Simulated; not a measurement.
# Br8Pb4, r2SCAN: a self-consistent calculation at fixed positions

Program: an electronic-structure code (development build), plane waves with its own PAW datasets. The cell is a crystal's, with a point defect. It was generated, and needn't be a real material.

## Input

Lengths are in Å, energies in eV and positions fractional. Keys for the starting density, mixing and convergence are left out.

```yaml
crystal:
  lattice:
    - [8.356328, 0.059131, 0.006382]
    - [0.069998, 9.690984, -0.133881]
    - [0.003747, -0.066406, 4.610614]
  atoms:
    - { symbol: Br, position: [0.860764, 0.048093, 0.272634] }
    - { symbol: Pb, position: [0.136794, 0.964379, 0.770971] }
    - { symbol: Br, position: [0.348183, 0.445311, 0.265425] }
    - { symbol: Br, position: [0.655118, 0.57293, 0.743157] }
    - { symbol: Br, position: [0.519155, 0.838609, 0.198778] }
    - { symbol: Br, position: [0.520492, 0.147774, 0.737659] }
    - { symbol: Br, position: [0.993847, 0.669484, 0.215033] }
    - { symbol: Br, position: [0.046278, 0.336632, 0.810765] }
    - { symbol: Pb, position: [0.252407, 0.097016, 0.339718] }
    - { symbol: Br, position: [0.717788, 0.925286, 0.823598] }
    - { symbol: Pb, position: [0.758124, 0.407023, 0.222074] }
    - { symbol: Pb, position: [0.258491, 0.586009, 0.723427] }
kpoints:
  mp_grid: { grid: [2, 2, 4], shift: [0.5, 0.0, 0.5] }
magnetization:
  spin_polarized: false
scf:
  occupations: { method: fermi_dirac, width: 0.031 }
  lower_state_search: "off"
hamiltonian:
  pseudopotentials: { kind: paw }
  xc: r2scan
basis:
  ecutwfc: 500
```

## Result

- Free energy: -70030.0073 eV per cell, -5835.8339 eV per atom (its zero depends on the PAW datasets)
- Energy extrapolated to zero smearing: -70029.9992 eV per cell
- Valence electrons: 112
- k-points at the start of the run: 8
- Spin: not polarised

Electrons near each atom are the smooth valence density's integral over a sphere (radii in Å: Br 1.40, Pb 1.40). The spheres may overlap, only waves up to 11 Å⁻¹ are summed, and the values aren't ionic charges.

| Atom | Electrons |
|---|---|
| Br 1 | 6.01 |
| Pb 2 | 11.98 |
| Br 3 | 6.17 |
| Br 4 | 6.08 |
| Br 5 | 5.99 |
| Br 6 | 6.06 |
| Br 7 | 6.04 |
| Br 8 | 6.06 |
| Pb 9 | 11.98 |
| Br 10 | 6.01 |
| Pb 11 | 11.72 |
| Pb 12 | 11.83 |

Long-wave Fourier components of the smooth valence density, as the integral over the cell of the density times exp(-iG·r), in electrons:

| h k l | d, Å | Re | Im |
|---|---|---|---|
| 0 1 0 | 9.687 | 2.21 | -2.87 |
| 1 0 0 | 8.356 | 3.52 | -11.1 |
| 1 1 0 | 6.372 | 4.84 | -7.76 |
| 1 -1 0 | 6.283 | 2.67 | -6.45 |
| 0 2 0 | 4.844 | 27.4 | -4.86 |
| 0 0 1 | 4.609 | 0.71 | 1.09 |
| 1 2 0 | 4.217 | -15.6 | -3.86 |
| 0 1 -1 | 4.208 | 6.75 | 1.32 |
| 2 0 0 | 4.178 | -21.3 | -8.86 |
| 1 -2 0 | 4.165 | 20.9 | -8.06 |
| 0 1 1 | 4.117 | -11.0 | 5.75 |
| 1 0 1 | 4.039 | 13.5 | 9.57 |
| 1 0 -1 | 4.033 | -9.12 | 7.28 |
| 2 1 0 | 3.856 | 10.7 | -3.73 |

This state isn't known to be the ground state.
